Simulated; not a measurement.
# Ru2CaS2, r2SCAN: a self-consistent calculation at fixed positions

Program: an electronic-structure code (development build), plane waves with its own PAW datasets. The cell is a known structure type with other elements put in, then strained and with its atoms displaced. It was generated, and needn't be a real material.

## Input

Lengths are in Å, energies in eV and positions fractional. Keys for the starting density, mixing and convergence are left out.

```yaml
crystal:
  lattice:
    - [1.979433, 3.46468, 0.005578]
    - [-1.987884, 3.46956, -0.030116]
    - [0.059094, -0.023454, 6.562753]
  atoms:
    - { symbol: Ru, position: [0.323561, 0.336279, 0.386846] }
    - { symbol: Ru, position: [0.692405, 0.61298, 0.635418] }
    - { symbol: Ca, position: [0.004779, 0.012064, 0.005139] }
    - { symbol: S, position: [0.333105, 0.339123, 0.737457] }
    - { symbol: S, position: [0.635766, 0.640838, 0.26564] }
kpoints:
  mp_grid: { grid: [5, 5, 3], shift: [0.5, 0.5, 0.0] }
magnetization:
  spin_polarized: false
scf:
  occupations: { method: fermi_dirac }
  lower_state_search: "off"
hamiltonian:
  pseudopotentials: { kind: paw }
  xc: r2scan
basis:
  ecutwfc: 500
```

## Result

- Free energy: -15417.8348 eV per cell, -3083.5670 eV per atom (its zero depends on the PAW datasets)
- Energy extrapolated to zero smearing: -15417.7626 eV per cell
- Valence electrons: 54
- k-points at the start of the run: 38
- Spin: not polarised

Electrons near each atom are the smooth valence density's integral over a sphere (radii in Å: Ru 1.40, Ca 1.40, S 1.32). The spheres may overlap, only waves up to 11 Å⁻¹ are summed, and the values aren't ionic charges.

| Atom | Electrons |
|---|---|
| Ru 1 | 15.32 |
| Ru 2 | 15.32 |
| Ca 3 | 8.51 |
| S 4 | 5.74 |
| S 5 | 5.62 |

Long-wave Fourier components of the smooth valence density, as its integral over the cell times exp(-iG·r), in electrons:

| h k l | d, Å | Re | Im |
|---|---|---|---|
| 0 0 1 | 6.562 | -12.6 | 1.15 |
| 1 1 0 | 3.467 | -5.31 | -2.07 |
| 0 1 0 | 3.447 | -11.3 | -2.94 |
| 1 0 0 | 3.440 | -6.08 | -0.08 |
| 0 0 2 | 3.281 | 0.28 | -0.29 |
| 0 1 -1 | 3.076 | 20.8 | 3.95 |
| 1 1 -1 | 3.075 | 4.58 | -0.70 |
| 1 0 1 | 3.062 | 3.14 | 0.91 |
| 1 1 1 | 3.057 | 19.4 | -0.84 |
| 1 0 -1 | 3.031 | 19.8 | -0.07 |
| 0 1 1 | 3.028 | 8.54 | -0.50 |
| 0 1 -2 | 2.400 | -4.36 | -3.32 |
| 1 1 -2 | 2.392 | 18.1 | 3.26 |
| 1 0 2 | 2.389 | 19.3 | -2.92 |

This state isn't known to be the ground state.
